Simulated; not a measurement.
# Ge6Ta3, a composed functional: a self-consistent calculation at fixed positions

Program: an electronic-structure code (development build), plane waves with its own PAW datasets. The cell is strained, with displaced atoms. It was generated, and needn't be a real material.

## Input

Lengths are in Å, energies in eV and positions fractional. Keys for the starting density, mixing and convergence are left out.

```yaml
crystal:
  lattice:
    - [2.504691, 4.359445, -0.061088]
    - [-2.418246, 4.309536, -0.06351]
    - [0.003302, -0.098042, 6.713505]
  atoms:
    - { symbol: Ge, position: [0.172906, 0.147357, 0.490497] }
    - { symbol: Ge, position: [0.823453, 0.315199, 0.837846] }
    - { symbol: Ge, position: [0.681376, 0.159278, 0.176246] }
    - { symbol: Ge, position: [0.831149, 0.826593, 0.517812] }
    - { symbol: Ge, position: [0.171937, 0.664553, 0.836386] }
    - { symbol: Ge, position: [0.332269, 0.830068, 0.164653] }
    - { symbol: Ta, position: [0.492085, 0.492225, 0.5128] }
    - { symbol: Ta, position: [0.484822, 0.002342, 0.824485] }
    - { symbol: Ta, position: [0.997194, 0.504817, 0.161535] }
kpoints:
  mp_grid: { grid: [3, 3, 2], shift: [0, 0, 0] }
magnetization:
  spin_polarized: false
scf:
  occupations: { method: fermi_dirac, width: 0.0334 }
hamiltonian:
  pseudopotentials: { kind: paw }
  xc:
    exchange: pbe
    correlation: pbe
    exx: [{ coeff: 0.309, omega: 0.753 }, { coeff: 0.116 }]
basis:
  ecutwfc: 420
```

## Result

The hybrid ran on the mesh above. Its free energy and density were then corrected to a 4×4×3 mesh, by adding the change that a PBE run showed between the two meshes.

- Free energy: -55573.0696 eV per cell, -6174.7855 eV per atom (its zero depends on the PAW datasets)
- Valence electrons: 123
- k-points at the start of the run: 10
- Spin: not polarised

Electrons near each atom are the smooth valence density's integral over a sphere (radii in Å: Ge 1.40, Ta 1.40). The spheres may overlap, only waves up to 11 Å⁻¹ are summed, and the values aren't ionic charges.

| Atom | Electrons |
|---|---|
| Ge 1 | 13.21 |
| Ge 2 | 13.23 |
| Ge 3 | 13.15 |
| Ge 4 | 13.23 |
| Ge 5 | 13.32 |
| Ge 6 | 13.21 |
| Ta 7 | 11.27 |
| Ta 8 | 11.25 |
| Ta 9 | 11.20 |

Long-wave Fourier components of the smooth valence density, as its integral over the cell times exp(-iG·r), in electrons:

| h k l | d, Å | Re | Im |
|---|---|---|---|
| 0 0 1 | 6.711 | -0.12 | 1.47 |
| 1 1 0 | 4.332 | 5.15 | 0.44 |
| 1 0 0 | 4.317 | 1.91 | -0.70 |
| 0 1 0 | 4.243 | 4.37 | 0.42 |
| 1 1 -1 | 3.689 | 8.03 | -1.04 |
| 1 0 -1 | 3.653 | -0.96 | -2.54 |
| 0 1 -1 | 3.612 | -3.10 | 4.39 |
| 1 0 1 | 3.609 | -1.29 | 2.69 |
| 1 1 1 | 3.593 | 4.94 | 0.11 |
| 0 1 1 | 3.562 | -4.58 | -4.58 |
| 0 0 2 | 3.356 | -0.66 | -1.95 |
| 1 1 -2 | 2.691 | -9.11 | -2.89 |
| 1 0 -2 | 2.667 | 1.75 | -6.60 |
| 0 1 -2 | 2.652 | -2.33 | 6.14 |

This state isn't known to be the ground state.
